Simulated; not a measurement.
# GeS, PBE: a self-consistent calculation at fixed positions

Program: an electronic-structure code (development build), plane waves with its own PAW datasets. The system is an isolated atom, molecule or cluster in a periodic box.

## Input

Lengths are in Å, energies in eV and positions fractional. Keys for the starting density, mixing and convergence are left out.

```yaml
crystal:
  lattice:
    - [11.022533, 0.0, 0.0]
    - [0.0, 10.088439, 0.0]
    - [0.0, 0.0, 11.782766]
  atoms:
    - { symbol: Ge, position: [0.555371238, 0.488883987, 0.414870613], spin: 1.0 }
    - { symbol: S, position: [0.444628762, 0.511116013, 0.585129387], spin: 1.0 }
kpoints:
  mp_grid: { grid: [1, 1, 1], shift: [0.0, 0.0, 0.0] }
magnetization:
  spin_polarized: true
scf:
  occupations: { method: fermi_dirac }
hamiltonian:
  pseudopotentials: { kind: paw }
  xc: pbe
basis:
  ecutwfc: 420
```

## Result

- Free energy: -5195.3595 eV per cell, -2597.6798 eV per atom (its zero depends on the PAW datasets)
- Energy extrapolated to zero smearing: -5195.3595 eV per cell
- Valence electrons: 20
- k-points at the start of the run: 1
- Spin: collinear, with every site's spin moment under 0.01 μB

Electrons near each atom are the smooth valence density's integral over a sphere (radii in Å: Ge 1.40, S 1.32). The spheres may overlap, only waves up to 11 Å⁻¹ are summed, and the values aren't ionic charges.

| Atom | Electrons |
|---|---|
| Ge 1 | 12.42 |
| S 2 | 5.02 |

Long-wave Fourier components of the smooth valence density, as its integral over the cell times exp(-iG·r), in electrons:

| h k l | d, Å | Re | Im |
|---|---|---|---|
| 0 0 1 | 11.783 | -16.6 | -3.74 |
| 1 0 0 | 11.023 | -18.0 | 2.51 |
| 0 1 0 | 10.088 | -18.9 | -0.52 |
| 1 0 1 | 8.050 | 18.1 | 1.37 |
| 1 0 -1 | 8.050 | 11.7 | -5.59 |
| 0 1 1 | 7.663 | 15.0 | 4.16 |
| 0 1 -1 | 7.663 | 16.3 | -3.30 |
| 1 1 0 | 7.442 | 17.5 | -2.02 |
| 1 -1 0 | 7.442 | 16.6 | -2.98 |
| 1 1 1 | 6.292 | -16.9 | -1.87 |
| 1 1 -1 | 6.292 | -12.1 | 5.29 |
| 1 -1 1 | 6.292 | -17.4 | -0.86 |
| 1 -1 -1 | 6.292 | -10.2 | 5.90 |
| 0 0 2 | 5.891 | 8.32 | 6.32 |

This state isn't known to be the ground state.
